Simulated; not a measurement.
# MgN2Be2, PBE: a self-consistent calculation at fixed positions

Program: an electronic-structure code (development build), plane waves with its own PAW datasets. The cell matches entry 1535035 of the Crystallography Open Database, at 0.992 times its volume per atom.

## Input

Lengths are in Å, energies in eV and positions fractional. Keys for the starting density, mixing and convergence are left out.

```yaml
crystal:
  lattice:
    - [1.473659, 2.552448, 0.0]
    - [-1.473659, 2.552448, 0.0]
    - [0.0, 0.0, 5.074259]
  atoms:
    - { symbol: Mg, position: [0.0, 0.0, 0.0] }
    - { symbol: "N", position: [0.33333, 0.33334, 0.2759] }
    - { symbol: "N", position: [0.66667, 0.66666, 0.7241] }
    - { symbol: Be, position: [0.33333, 0.33334, 0.622] }
    - { symbol: Be, position: [0.66667, 0.66666, 0.378] }
kpoints:
  mp_grid: { grid: [7, 7, 4], shift: [0.0, 0.0, 0.5] }
magnetization:
  spin_polarized: false
scf:
  occupations: { method: fermi_dirac, width: 0.0318 }
  lower_state_search: "off"
hamiltonian:
  pseudopotentials: { kind: paw }
  xc: pbe
basis:
  ecutwfc: 420
```

## Result

- Free energy: -2882.4699 eV per cell, -576.4940 eV per atom (its zero depends on the PAW datasets)
- Energy extrapolated to zero smearing: -2882.4699 eV per cell
- Valence electrons: 24
- k-points at the start of the run: 24
- Spin: not polarised

Electrons near each atom are the smooth valence density's integral over a sphere (radii in Å: Mg 1.40, N 1.02, Be 1.31). The spheres may overlap, only waves up to 11 Å⁻¹ are summed, and the values aren't ionic charges.

| Atom | Electrons |
|---|---|
| Mg 1 | 9.66 |
| N 2 | 5.14 |
| N 3 | 5.14 |
| Be 4 | 3.63 |
| Be 5 | 3.63 |

Long-wave Fourier components of the smooth valence density, as the integral over the cell of the density times exp(-iG·r), in electrons:

| h k l | d, Å | Re | Im |
|---|---|---|---|
| 0 0 1 | 5.074 | 5.27 | 0.00 |
| 0 1 0 | 2.553 | 3.19 | 0.00 |
| 1 0 0 | 2.553 | 3.19 | 0.00 |
| 1 1 0 | 2.553 | 3.19 | 0.00 |
| 0 0 2 | 2.537 | 0.85 | 0.00 |
| 0 1 1 | 2.280 | 2.62 | 0.00 |
| 0 1 -1 | 2.280 | 11.1 | 0.00 |
| 1 0 1 | 2.280 | 2.62 | 0.00 |
| 1 0 -1 | 2.280 | 11.1 | 0.00 |
| 1 1 1 | 2.280 | 11.1 | 0.00 |
| 1 1 -1 | 2.280 | 2.62 | 0.00 |
| 0 1 2 | 1.799 | 7.82 | 0.00 |
| 0 1 -2 | 1.799 | 6.06 | 0.00 |
| 1 0 2 | 1.799 | 7.82 | 0.00 |

This state isn't known to be the ground state.
